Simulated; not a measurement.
# Si4Dy2, r2SCAN with spin-orbit coupling: a self-consistent calculation at fixed positions

Program: an electronic-structure code (development build), plane waves with its own PAW datasets. The cell is a known structure type with other elements put in, at an estimated volume. It was generated, and needn't be a real material.

## Input

Lengths are in Å, energies in eV and positions fractional. Keys for the starting density, mixing and convergence are left out.

```yaml
crystal:
  lattice:
    - [0.0, 4.090152, 0.0]
    - [4.090152, 0.0, 0.0]
    - [2.045076, 2.045076, -6.739679]
  atoms:
    - { symbol: Si, position: [0.4167, 0.4167, 0.1666] }
    - { symbol: Si, position: [0.1667, 0.6667, 0.6666] }
    - { symbol: Si, position: [0.3333, 0.8333, 0.3334] }
    - { symbol: Si, position: [0.5833, 0.5833, 0.8334] }
    - { symbol: Dy, position: [0.0, 0.0, 0.0], spin: 5, spin_axis: [0.27885, 0.27885, -0.91896] }
    - { symbol: Dy, position: [0.75, 0.25, 0.5], spin: -5, spin_axis: [0.27885, 0.27885, -0.91896] }
kpoints:
  mp_grid: { grid: [5, 5, 3], shift: [0.0, 0.0, 0.0] }
magnetization:
  noncollinear: true
  spin_orbit: true
scf:
  occupations: { method: fermi_dirac }
hamiltonian:
  pseudopotentials: { kind: paw_fr }
  xc: r2scan
basis:
  ecutwfc: 500
```

## Result

- Free energy: -23754.8121 eV per cell, -3959.1354 eV per atom (its zero depends on the PAW datasets)
- Energy extrapolated to zero smearing: -23754.7286 eV per cell
- Valence electrons: 56
- k-points at the start of the run: 45
- Spin: spinor wavefunctions
- Total spin moment of the cell: about (0.0, 0.0, 0.0) μB

Electrons near each atom are the smooth valence density's integral over a sphere (radii in Å: Si 1.40, Dy 1.40). The spheres may overlap, only waves up to 11 Å⁻¹ are summed, and the values aren't ionic charges. The spin moments are the program's own, under a smooth weight round each atom that overlaps its neighbours', so an atom can show some of a neighbour's spin and they needn't add up to the total.

| Atom | Electrons | Spin moment (x, y, z), μB |
|---|---|---|
| Si 1 | 3.74 | 0.00, 0.00, 0.00 |
| Si 2 | 3.74 | 0.00, 0.00, 0.00 |
| Si 3 | 3.74 | 0.00, 0.00, 0.00 |
| Si 4 | 3.74 | 0.00, 0.00, 0.00 |
| Dy 5 | 17.85 | 1.26, 1.26, -4.14 |
| Dy 6 | 17.85 | -1.26, -1.26, 4.14 |

Long-wave Fourier components of the smooth valence density, as its integral over the cell times exp(-iG·r), in electrons:

| h k l | d, Å | Re | Im |
|---|---|---|---|
| 0 1 0 | 3.914 | 11.5 | -11.5 |
| 0 1 1 | 3.914 | 11.5 | 11.5 |
| 1 0 0 | 3.914 | 11.5 | 11.5 |
| 1 0 1 | 3.914 | 11.5 | -11.5 |
| 0 0 2 | 3.370 | 24.2 | 0.00 |
| 0 1 2 | 3.025 | 12.6 | -12.6 |
| 0 1 -1 | 3.025 | 12.6 | 12.6 |
| 1 0 2 | 3.025 | 12.6 | 12.6 |
| 1 0 -1 | 3.025 | 12.6 | -12.6 |
| 1 1 0 | 2.658 | 24.3 | 0.00 |
| 1 1 2 | 2.658 | 24.3 | 0.00 |
| 1 -1 1 | 2.658 | 24.3 | 0.00 |
| 1 -1 -1 | 2.658 | 24.3 | 0.00 |
| 0 1 3 | 2.251 | 10.3 | 10.3 |

This state isn't known to be the ground state. An open f shell has many self-consistent states, and a run often ends in a higher one.
